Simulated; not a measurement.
# TbEu3S8Si2, PBE +U: a self-consistent calculation at fixed positions

Program: an electronic-structure code (development build), plane waves with its own PAW datasets. The cell is a crystal's, with a point defect. It was generated, and needn't be a real material.

## Input

Lengths are in Å, energies in eV and positions fractional. Keys for the starting density, mixing and convergence are left out.

```yaml
crystal:
  lattice:
    - [6.450628, 0.156603, 0.075868]
    - [0.158485, 6.373319, 0.113527]
    - [-2.482164, 0.071754, 7.686234]
  atoms:
    - { symbol: Tb, position: [0.796662, 0.242239, 0.453223], spin: 6.0 }
    - { symbol: Eu, position: [0.213, 0.746878, 0.543411], spin: 7.0 }
    - { symbol: S, position: [0.002874, 0.983962, 0.228246] }
    - { symbol: S, position: [0.003489, 0.503292, 0.766472] }
    - { symbol: S, position: [0.008283, 0.990503, 0.767733] }
    - { symbol: S, position: [0.008364, 0.496356, 0.23216] }
    - { symbol: S, position: [0.42618, 0.256299, 0.144985] }
    - { symbol: S, position: [0.56427, 0.757942, 0.858758] }
    - { symbol: Eu, position: [0.731883, 0.264927, 0.94081], spin: 7.0 }
    - { symbol: Eu, position: [0.279512, 0.750611, 0.068738], spin: 7.0 }
    - { symbol: S, position: [0.406204, 0.25195, 0.564368] }
    - { symbol: S, position: [0.610294, 0.748199, 0.443857] }
    - { symbol: Si, position: [0.213454, 0.232579, 0.293239] }
    - { symbol: Si, position: [0.768914, 0.759336, 0.684435] }
kpoints:
  mp_grid: { grid: [3, 3, 3], shift: [0.0, 0.5, 0.5] }
magnetization:
  spin_polarized: true
scf:
  occupations: { method: fermi_dirac }
hamiltonian:
  pseudopotentials: { kind: paw }
  xc: pbe
  hubbard:
    sites:
      - { species: Eu, l: f, u_eff: 4.1 }
      - { species: Tb, l: f, u_eff: 4.65 }
    projectors: all-electron-ortho-atomic
basis:
  ecutwfc: 420
```

## Result

- Free energy: -44750.0740 eV per cell, -3196.4339 eV per atom (its zero depends on the PAW datasets)
- Energy extrapolated to zero smearing: -44750.0283 eV per cell
- Valence electrons: 126
- k-points at the start of the run: 14
- Spin: collinear
- Total spin moment of the cell: about 26.4 μB

Electrons near each atom are the smooth valence density's integral over a sphere (radii in Å: Tb 1.40, Eu 1.40, S 1.32, Si 1.40). The spheres may overlap, only waves up to 11 Å⁻¹ are summed, and the values aren't ionic charges. The spin moments are the program's own, from other spheres that don't overlap.

| Atom | Electrons | Spin moment, μB |
|---|---|---|
| Tb 1 | 16.80 | 5.28 |
| Eu 2 | 14.89 | 6.83 |
| S 3 | 5.53 | -0.02 |
| S 4 | 5.49 | -0.02 |
| S 5 | 5.50 | -0.02 |
| S 6 | 5.56 | -0.02 |
| S 7 | 5.51 | -0.01 |
| S 8 | 5.44 | -0.02 |
| Eu 9 | 14.82 | 6.87 |
| Eu 10 | 14.85 | 6.85 |
| S 11 | 5.40 | -0.01 |
| S 12 | 5.62 | -0.01 |
| Si 13 | 4.32 | 0.00 |
| Si 14 | 4.41 | 0.00 |

Long-wave Fourier components of the smooth valence density, as its integral over the cell times exp(-iG·r), in electrons:

| h k l | d, Å | Re | Im |
|---|---|---|---|
| 0 0 1 | 7.711 | -6.13 | -1.58 |
| 0 1 0 | 6.365 | -0.44 | -1.08 |
| 1 0 0 | 6.154 | 7.72 | 1.25 |
| 1 0 -1 | 5.707 | 1.10 | -1.45 |
| 0 1 1 | 4.994 | -7.44 | 0.78 |
| 0 1 -1 | 4.828 | 4.41 | 1.86 |
| 1 1 0 | 4.556 | 39.3 | -1.86 |
| 1 1 -1 | 4.309 | 1.63 | -0.26 |
| 1 -1 0 | 4.303 | -38.0 | 1.39 |
| 1 0 1 | 4.236 | -13.8 | -2.33 |
| 1 -1 -1 | 4.192 | -2.57 | -2.90 |
| 0 0 2 | 3.856 | 24.2 | -0.38 |
| 1 0 -2 | 3.817 | 19.2 | 1.94 |
| 1 1 1 | 3.625 | 0.58 | -2.82 |

This state isn't known to be the ground state. An open f shell has many self-consistent states, and a run often ends in a higher one.
